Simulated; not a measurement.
# Si2Mg2Ce, PBE: a self-consistent calculation at fixed positions

Program: an electronic-structure code (development build), plane waves with its own PAW datasets. The cell is a crystal's, with a point defect. It was generated, and needn't be a real material.

## Input

Lengths are in Å, energies in eV and positions fractional. Keys for the starting density, mixing and convergence are left out.

```yaml
crystal:
  lattice:
    - [4.219618, 0.103623, -0.033652]
    - [0.103623, 4.153535, 0.146751]
    - [-0.045647, 0.199063, 5.714899]
  atoms:
    - { symbol: Si, position: [0.990726, 0.50155, 0.502666] }
    - { symbol: Mg, position: [0.494428, 0.985185, 0.499046] }
    - { symbol: Mg, position: [0.504025, 0.532825, 0.235755] }
    - { symbol: Si, position: [0.516573, 0.509323, 0.775195] }
    - { symbol: Ce, position: [0.020403, 0.012081, 0.011233] }
kpoints:
  mp_grid: { grid: [4, 4, 3], shift: [0.0, 0.0, 0.5] }
magnetization:
  spin_polarized: false
scf:
  occupations: { method: fermi_dirac }
  lower_state_search: "off"
hamiltonian:
  pseudopotentials: { kind: paw }
  xc: pbe
basis:
  ecutwfc: 420
```

## Result

- Free energy: -11694.9060 eV per cell, -2338.9812 eV per atom (its zero depends on the PAW datasets)
- Energy extrapolated to zero smearing: -11694.7767 eV per cell
- Valence electrons: 40
- k-points at the start of the run: 26
- Spin: not polarised

Electrons near each atom are the smooth valence density's integral over a sphere (radii in Å: Si 1.40, Mg 1.40, Ce 1.40). The spheres may overlap, only waves up to 11 Å⁻¹ are summed, and the values aren't ionic charges.

| Atom | Electrons |
|---|---|
| Si 1 | 3.27 |
| Mg 2 | 9.24 |
| Mg 3 | 9.34 |
| Si 4 | 3.36 |
| Ce 5 | 9.33 |

Long-wave Fourier components of the smooth valence density, as its integral over the cell times exp(-iG·r), in electrons:

| h k l | d, Å | Re | Im |
|---|---|---|---|
| 0 0 1 | 5.704 | -1.52 | -6.66 |
| 1 0 0 | 4.215 | -9.29 | -0.64 |
| 0 1 0 | 4.142 | 2.95 | 2.04 |
| 0 1 1 | 3.470 | 0.20 | 4.31 |
| 1 0 -1 | 3.420 | 10.6 | -6.17 |
| 1 0 1 | 3.360 | 10.4 | 5.21 |
| 0 1 -1 | 3.244 | -3.15 | -6.36 |
| 1 1 0 | 3.032 | 4.33 | -3.76 |
| 1 -1 0 | 2.883 | 4.05 | 1.34 |
| 0 0 2 | 2.852 | 4.24 | -1.39 |
| 1 1 1 | 2.721 | 10.4 | -6.01 |
| 1 -1 -1 | 2.639 | 10.3 | 5.64 |
| 1 1 -1 | 2.635 | 12.8 | 6.05 |
| 1 -1 1 | 2.511 | 11.9 | -6.46 |

This state isn't known to be the ground state.
